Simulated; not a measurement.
# OFe, PBE: a self-consistent calculation at fixed positions

Program: an electronic-structure code (development build), plane waves with its own PAW datasets. The cell is a known structure type with other elements put in, then strained and with its atoms displaced. It was generated, and needn't be a real material.

## Input

Lengths are in Å, energies in eV and positions fractional. Keys for the starting density, mixing and convergence are left out.

```yaml
crystal:
  lattice:
    - [0.136522, 2.287924, 2.397949]
    - [2.231862, 0.164706, 2.369765]
    - [2.152277, 2.180155, 0.24429]
  atoms:
    - { symbol: O, position: [0.993966, 0.014868, 0.982995] }
    - { symbol: Fe, position: [0.574461, 0.49411, 0.494734] }
kpoints:
  mp_grid: { grid: [7, 7, 8], shift: [0.5, 0.5, 0.5] }
magnetization:
  spin_polarized: false
scf:
  occupations: { method: fermi_dirac, width: 0.0256 }
  lower_state_search: "off"
hamiltonian:
  pseudopotentials: { kind: paw }
  xc: pbe
basis:
  ecutwfc: 420
```

## Result

- Free energy: -5045.7641 eV per cell, -2522.8821 eV per atom (its zero depends on the PAW datasets)
- Energy extrapolated to zero smearing: -5045.7585 eV per cell
- Valence electrons: 22
- k-points at the start of the run: 196
- Spin: not polarised

Electrons near each atom are the smooth valence density's integral over a sphere (radii in Å: O 0.95, Fe 1.40). The spheres may overlap, only waves up to 11 Å⁻¹ are summed, and the values aren't ionic charges.

| Atom | Electrons |
|---|---|
| O 1 | 5.60 |
| Fe 2 | 15.66 |

Long-wave Fourier components of the smooth valence density, as its integral over the cell times exp(-iG·r), in electrons:

| h k l | d, Å | Re | Im |
|---|---|---|---|
| 1 1 1 | 2.716 | -5.81 | 4.43 |
| 1 0 0 | 2.502 | -5.23 | 4.78 |
| 0 1 0 | 2.464 | -6.30 | -0.74 |
| 0 0 1 | 2.350 | -6.13 | 0.07 |
| 1 1 0 | 2.241 | 11.9 | -4.10 |
| 1 0 1 | 2.139 | 11.3 | -3.34 |
| 0 1 1 | 2.116 | 12.0 | 0.66 |
| 2 1 1 | 1.651 | 6.60 | -5.04 |
| 1 2 1 | 1.618 | 8.33 | -2.45 |
| 1 1 2 | 1.518 | 7.52 | -1.90 |
| 1 -1 0 | 1.491 | 6.95 | -2.66 |
| 1 0 -1 | 1.470 | 6.77 | -2.91 |
| 0 1 -1 | 1.461 | 7.39 | -0.31 |
| 2 2 1 | 1.431 | -2.18 | 4.08 |

This state isn't known to be the ground state.
